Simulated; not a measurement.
# Sr2Ag2As2, PBE: a self-consistent calculation at fixed positions

Program: an electronic-structure code (development build), plane waves with its own PAW datasets. The cell is strained, with displaced atoms. It was generated, and needn't be a real material.

## Input

Lengths are in Å, energies in eV and positions fractional. Keys for the starting density, mixing and convergence are left out.

```yaml
crystal:
  lattice:
    - [4.742198, -0.04932, 0.039026]
    - [-2.413811, 4.046392, -0.066552]
    - [0.071442, -0.099433, 8.207895]
  atoms:
    - { symbol: Sr, position: [0.014308, 0.007037, 0.991619] }
    - { symbol: Sr, position: [0.009422, 0.002001, 0.498977] }
    - { symbol: Ag, position: [0.327496, 0.631073, 0.744669] }
    - { symbol: Ag, position: [0.648348, 0.319824, 0.24815] }
    - { symbol: As, position: [0.349072, 0.682147, 0.253074] }
    - { symbol: As, position: [0.646551, 0.33103, 0.749596] }
kpoints:
  mp_grid: { grid: [5, 5, 3], shift: [0.5, 0.5, 0.5] }
magnetization:
  spin_polarized: false
scf:
  occupations: { method: fermi_dirac }
  lower_state_search: "off"
hamiltonian:
  pseudopotentials: { kind: paw }
  xc: pbe
basis:
  ecutwfc: 420
```

## Result

- Free energy: -31986.3642 eV per cell, -5331.0607 eV per atom (its zero depends on the PAW datasets)
- Energy extrapolated to zero smearing: -31986.3628 eV per cell
- Valence electrons: 88
- k-points at the start of the run: 38
- Spin: not polarised

Electrons near each atom are the smooth valence density's integral over a sphere (radii in Å: Sr 1.40, Ag 1.40, As 1.40). The spheres may overlap, only waves up to 11 Å⁻¹ are summed, and the values aren't ionic charges.

| Atom | Electrons |
|---|---|
| Sr 1 | 8.00 |
| Sr 2 | 8.00 |
| Ag 3 | 18.09 |
| Ag 4 | 18.08 |
| As 5 | 14.03 |
| As 6 | 14.05 |

Long-wave Fourier components of the smooth valence density, as the integral over the cell of the density times exp(-iG·r), in electrons:

| h k l | d, Å | Re | Im |
|---|---|---|---|
| 0 0 1 | 8.205 | -0.72 | 0.38 |
| 1 -1 0 | 4.121 | -10.5 | -0.24 |
| 0 0 2 | 4.103 | -41.5 | -0.22 |
| 1 0 0 | 4.047 | -17.9 | -2.34 |
| 0 1 0 | 4.020 | -15.0 | -2.49 |
| 1 -1 1 | 3.723 | -5.62 | 2.70 |
| 1 -1 -1 | 3.644 | 5.96 | -4.19 |
| 0 1 -1 | 3.644 | 3.44 | 3.36 |
| 1 0 1 | 3.633 | 6.06 | 2.37 |
| 1 0 -1 | 3.627 | -5.57 | -1.29 |
| 0 1 1 | 3.577 | -2.75 | -5.02 |
| 1 -1 2 | 2.947 | 28.1 | 0.10 |
| 0 1 -2 | 2.906 | 31.3 | 0.47 |
| 1 0 2 | 2.885 | 33.3 | 1.35 |

This state isn't known to be the ground state.
